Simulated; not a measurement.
# BaVO3, HSE06: a self-consistent calculation at fixed positions

Program: an electronic-structure code (development build), plane waves with its own PAW datasets. The cell is a known structure type with other elements put in, at an estimated volume. It was generated, and needn't be a real material.

## Input

Lengths are in Å, energies in eV and positions fractional. Keys for the starting density, mixing and convergence are left out.

```yaml
crystal:
  lattice:
    - [-3.9971903, 0.0, 0.0]
    - [0.0, -2.84637103, 2.85515062]
    - [0.0, 2.84637103, 2.85515062]
  atoms:
    - { symbol: Ba, position: [0.0, 0.0, 0.0] }
    - { symbol: V, position: [0.5, 0.5079, 0.5079], spin: 2.0 }
    - { symbol: O, position: [0.0, 0.4921, 0.4921] }
    - { symbol: O, position: [0.5, 0.99371, 0.50251] }
    - { symbol: O, position: [0.5, 0.50251, 0.99371] }
kpoints:
  mp_grid: { grid: [5, 5, 5], shift: [0, 0, 0] }
magnetization:
  spin_polarized: true
scf:
  occupations: { method: fermi_dirac }
hamiltonian:
  pseudopotentials: { kind: paw }
  xc: hse06
basis:
  ecutwfc: 420
```

## Result

- Free energy: -10572.9894 eV per cell, -2114.5979 eV per atom (its zero depends on the PAW datasets)
- Energy extrapolated to zero smearing: -10572.9888 eV per cell
- Valence electrons: 41
- k-points at the start of the run: 27
- Spin: collinear
- Total spin moment of the cell: about 1.0 μB

Electrons near each atom are the smooth valence density's integral over a sphere (radii in Å: Ba 1.40, V 1.40, O 0.95). The spheres may overlap, only waves up to 11 Å⁻¹ are summed, and the values aren't ionic charges. The spin moments are the program's own, from other spheres that don't overlap.

| Atom | Electrons | Spin moment, μB |
|---|---|---|
| Ba 1 | 7.41 | 0.00 |
| V 2 | 12.64 | 0.84 |
| O 3 | 5.71 | -0.02 |
| O 4 | 5.71 | -0.01 |
| O 5 | 5.71 | -0.01 |

Long-wave Fourier components of the smooth valence density, as the integral over the cell of the density times exp(-iG·r), in electrons:

| h k l | d, Å | Re | Im |
|---|---|---|---|
| 0 0 1 | 4.032 | -9.49 | 0.52 |
| 0 1 0 | 4.032 | -9.49 | 0.52 |
| 1 0 0 | 3.997 | -9.52 | 0.00 |
| 0 1 1 | 2.855 | 6.50 | -0.58 |
| 0 1 -1 | 2.846 | 6.46 | 0.00 |
| 1 0 1 | 2.838 | 6.41 | -0.86 |
| 1 0 -1 | 2.838 | 6.52 | 0.86 |
| 1 1 0 | 2.838 | 6.52 | -0.86 |
| 1 -1 0 | 2.838 | 6.41 | 0.86 |
| 1 1 1 | 2.323 | 6.21 | 1.22 |
| 1 -1 -1 | 2.323 | 6.21 | -1.22 |
| 1 1 -1 | 2.319 | 6.15 | 0.00 |
| 1 -1 1 | 2.319 | 6.25 | 0.00 |
| 0 0 2 | 2.016 | 15.7 | -0.10 |

This state isn't known to be the ground state. A hybrid can settle in a wrong state on a partly filled d or f shell, so these values are doubtful.
